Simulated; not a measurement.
# B6Si8, a composed functional: a self-consistent calculation at fixed positions

Program: an electronic-structure code (development build), plane waves with its own PAW datasets. The cell is disordered. It was generated, and needn't be a real material.

## Input

Lengths are in Å, energies in eV and positions fractional. Keys for the starting density, mixing and convergence are left out.

```yaml
crystal:
  lattice:
    - [5.28808, -0.623069, -0.689068]
    - [-0.450862, 5.821857, 0.694763]
    - [0.498713, -0.65125, 5.445624]
  atoms:
    - { symbol: B, position: [0.424335, 0.100221, 0.49624] }
    - { symbol: B, position: [0.079135, 0.534085, 0.995396] }
    - { symbol: B, position: [0.60883, 0.919127, 0.828521] }
    - { symbol: B, position: [0.821051, 0.735665, 0.044446] }
    - { symbol: Si, position: [0.693773, 0.64127, 0.575475] }
    - { symbol: Si, position: [0.037795, 0.948773, 0.349548] }
    - { symbol: Si, position: [0.190843, 0.589972, 0.501765] }
    - { symbol: Si, position: [0.828371, 0.281372, 0.457102] }
    - { symbol: Si, position: [0.4579, 0.578934, 0.181784] }
    - { symbol: Si, position: [0.086969, 0.865835, 0.764121] }
    - { symbol: Si, position: [0.60843, 0.25543, 0.022223] }
    - { symbol: Si, position: [0.225044, 0.276433, 0.774658] }
    - { symbol: B, position: [0.648338, 0.951677, 0.263913] }
    - { symbol: B, position: [0.325233, 0.913119, 0.084411] }
kpoints:
  mp_grid: { grid: [4, 3, 3], shift: [0.0, 0.5, 0.5] }
magnetization:
  spin_polarized: false
scf:
  occupations: { method: fermi_dirac, width: 0.011 }
  lower_state_search: "off"
hamiltonian:
  pseudopotentials: { kind: paw }
  xc: { exchange: { rpbe: 0.19, pbe: 0.81 }, correlation: lda }
basis:
  ecutwfc: 420
```

## Result

- Free energy: -6147.9503 eV per cell, -439.1393 eV per atom (its zero depends on the PAW datasets)
- Energy extrapolated to zero smearing: -6147.9493 eV per cell
- Valence electrons: 50
- k-points at the start of the run: 19
- Spin: not polarised

Electrons near each atom are the smooth valence density's integral over a sphere (radii in Å: B 1.15, Si 1.40). The spheres may overlap, only waves up to 11 Å⁻¹ are summed, and the values aren't ionic charges.

| Atom | Electrons |
|---|---|
| B 1 | 2.63 |
| B 2 | 2.61 |
| B 3 | 2.57 |
| B 4 | 2.87 |
| Si 5 | 3.53 |
| Si 6 | 3.84 |
| Si 7 | 3.77 |
| Si 8 | 3.59 |
| Si 9 | 3.88 |
| Si 10 | 3.98 |
| Si 11 | 3.53 |
| Si 12 | 3.60 |
| B 13 | 2.91 |
| B 14 | 2.89 |

Long-wave Fourier components of the smooth valence density, as its integral over the cell times exp(-iG·r), in electrons:

| h k l | d, Å | Re | Im |
|---|---|---|---|
| 0 1 0 | 5.754 | 2.62 | 4.30 |
| 0 0 1 | 5.505 | 0.29 | -1.20 |
| 1 0 0 | 5.253 | -1.32 | -0.14 |
| 1 -1 0 | 4.351 | -1.50 | -1.21 |
| 0 1 -1 | 4.003 | -1.30 | 2.59 |
| 0 1 1 | 3.954 | 0.87 | 1.41 |
| 1 0 -1 | 3.851 | -3.14 | -1.82 |
| 1 0 1 | 3.752 | 0.71 | 1.85 |
| 1 1 0 | 3.534 | -2.60 | 2.22 |
| 1 -1 -1 | 3.434 | -1.52 | -1.41 |
| 1 -1 1 | 3.393 | 0.39 | 0.78 |
| 1 1 -1 | 3.009 | -1.33 | 3.35 |
| 1 1 1 | 2.941 | -1.60 | -1.13 |
| 0 2 0 | 2.877 | 1.26 | 0.62 |

This state isn't known to be the ground state.
